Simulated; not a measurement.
# Pu2O2Cl2, PBE: a self-consistent calculation at fixed positions

Program: an electronic-structure code (development build), plane waves with its own PAW datasets. The cell matches entry 9009179 of the Crystallography Open Database, at 1.008 times its volume per atom.

## Input

Lengths are in Å, energies in eV and positions fractional. Keys for the starting density, mixing and convergence are left out.

```yaml
crystal:
  lattice:
    - [4.022364, 0.0, 0.0]
    - [0.0, 4.022364, 0.0]
    - [0.0, 0.0, 6.809545]
  atoms:
    - { symbol: Pu, position: [0.0, 0.5, 0.18] }
    - { symbol: Pu, position: [0.5, 0.0, 0.82] }
    - { symbol: O, position: [0.0, 0.0, 0.0] }
    - { symbol: O, position: [0.5, 0.5, 0.0] }
    - { symbol: Cl, position: [0.0, 0.5, 0.64] }
    - { symbol: Cl, position: [0.5, 0.0, 0.36] }
kpoints:
  mp_grid: { grid: [5, 5, 3], shift: [0.0, 0.0, 0.0] }
magnetization:
  spin_polarized: false
scf:
  occupations: { method: fermi_dirac, width: 0.0641 }
  lower_state_search: "off"
hamiltonian:
  pseudopotentials: { kind: paw }
  xc: pbe
basis:
  ecutwfc: 420
```

## Result

- Free energy: -33443.1091 eV per cell, -5573.8515 eV per atom (its zero depends on the PAW datasets)
- Energy extrapolated to zero smearing: -33442.8420 eV per cell
- Valence electrons: 58
- k-points at the start of the run: 12
- Spin: not polarised

Electrons near each atom are the smooth valence density's integral over a sphere (radii in Å: Pu 1.40, O 0.95, Cl 1.28). The spheres may overlap, only waves up to 11 Å⁻¹ are summed, and the values aren't ionic charges.

| Atom | Electrons |
|---|---|
| Pu 1 | 13.23 |
| Pu 2 | 13.23 |
| O 3 | 5.69 |
| O 4 | 5.69 |
| Cl 5 | 6.24 |
| Cl 6 | 6.24 |

Long-wave Fourier components of the smooth valence density, as the integral over the cell of the density times exp(-iG·r), in electrons:

| h k l | d, Å | Re | Im |
|---|---|---|---|
| 0 0 1 | 6.809 | 15.1 | 0.00 |
| 0 1 1 | 3.463 | 0.00 | 9.43 |
| 0 1 -1 | 3.463 | 0.00 | -9.43 |
| 1 0 1 | 3.463 | 0.00 | -9.43 |
| 1 0 -1 | 3.463 | 0.00 | 9.43 |
| 0 0 2 | 3.405 | -2.83 | 0.00 |
| 1 1 0 | 2.844 | -11.7 | 0.00 |
| 1 -1 0 | 2.844 | -11.7 | 0.00 |
| 1 1 1 | 2.624 | 6.56 | 0.00 |
| 1 1 -1 | 2.624 | 6.56 | 0.00 |
| 1 -1 1 | 2.624 | 6.56 | 0.00 |
| 1 -1 -1 | 2.624 | 6.56 | 0.00 |
| 0 1 2 | 2.599 | 0.00 | 14.8 |
| 0 1 -2 | 2.599 | 0.00 | -14.8 |

This state isn't known to be the ground state.
